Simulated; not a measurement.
# Rb7O2Au5, a composed functional: a self-consistent calculation at fixed positions

Program: an electronic-structure code (development build), plane waves with its own PAW datasets. The cell matches entry 1510569 of the Crystallography Open Database, at 1.036 times its volume per atom.

## Input

Lengths are in Å, energies in eV and positions fractional. Keys for the starting density, mixing and convergence are left out.

```yaml
crystal:
  lattice:
    - [-2.87623873, 4.71935881, 8.42229482]
    - [2.87623873, -4.71935881, 8.42229482]
    - [2.87623873, 4.71935881, -8.42229482]
  atoms:
    - { symbol: Rb, position: [0.5, 0.0, 0.5] }
    - { symbol: O, position: [0.22, 0.0, 0.22] }
    - { symbol: O, position: [0.78, 0.0, 0.78] }
    - { symbol: Au, position: [0.0, 0.0, 0.0] }
    - { symbol: Au, position: [0.193, 0.693, 0.5] }
    - { symbol: Au, position: [0.807, 0.307, 0.5] }
    - { symbol: Rb, position: [0.789, 0.5, 0.289] }
    - { symbol: Rb, position: [0.211, 0.5, 0.711] }
    - { symbol: Rb, position: [0.388, 0.166, 0.222] }
    - { symbol: Rb, position: [0.944, 0.166, 0.778] }
    - { symbol: Rb, position: [0.612, 0.834, 0.778] }
    - { symbol: Rb, position: [0.056, 0.834, 0.222] }
    - { symbol: Au, position: [0.348, 0.348, 0.0] }
    - { symbol: Au, position: [0.652, 0.652, 0.0] }
kpoints:
  mp_grid: { grid: [3, 4, 4], shift: [0.0, 0.0, 0.5] }
magnetization:
  spin_polarized: false
scf:
  occupations: { method: fermi_dirac }
  lower_state_search: "off"
hamiltonian:
  pseudopotentials: { kind: paw }
  xc:
    exchange: { pbe: { weight: 1.0, kappa: 0.742, mu: 0.2066 } }
    correlation: pbe
basis:
  ecutwfc: 420
```

## Result

- Free energy: -89581.0285 eV per cell, -6398.6449 eV per atom (its zero depends on the PAW datasets)
- Energy extrapolated to zero smearing: -89581.0260 eV per cell
- Valence electrons: 170
- k-points at the start of the run: 24
- Spin: not polarised

Electrons near each atom are the smooth valence density's integral over a sphere (radii in Å: Rb 1.40, O 0.95, Au 1.40). The spheres may overlap, only waves up to 11 Å⁻¹ are summed, and the values aren't ionic charges.

| Atom | Electrons |
|---|---|
| Rb 1 | 7.49 |
| O 2 | 5.56 |
| O 3 | 5.56 |
| Au 4 | 17.91 |
| Au 5 | 17.76 |
| Au 6 | 17.76 |
| Rb 7 | 7.48 |
| Rb 8 | 7.48 |
| Rb 9 | 7.47 |
| Rb 10 | 7.47 |
| Rb 11 | 7.47 |
| Rb 12 | 7.47 |
| Au 13 | 17.74 |
| Au 14 | 17.74 |

Long-wave Fourier components of the smooth valence density, as its integral over the cell times exp(-iG·r), in electrons:

| h k l | d, Å | Re | Im |
|---|---|---|---|
| 1 1 -1 | 8.422 | -0.96 | 0.00 |
| 0 1 -1 | 8.234 | 10.6 | 0.00 |
| 1 0 0 | 8.234 | 10.6 | 0.00 |
| 0 1 0 | 5.444 | 4.18 | 0.00 |
| 1 0 -1 | 5.444 | 4.18 | 0.00 |
| 1 -1 0 | 4.912 | 12.8 | 0.00 |
| 0 0 1 | 4.912 | 12.8 | 0.00 |
| 1 2 -2 | 4.826 | 12.5 | 0.00 |
| 2 1 -1 | 4.826 | 12.5 | 0.00 |
| 1 -1 1 | 4.719 | 39.2 | 0.00 |
| 0 2 -1 | 4.243 | 18.6 | 0.00 |
| 1 1 0 | 4.243 | 18.6 | 0.00 |
| 2 0 -1 | 4.243 | 18.6 | 0.00 |
| 1 1 -2 | 4.243 | 18.6 | 0.00 |

This state isn't known to be the ground state.
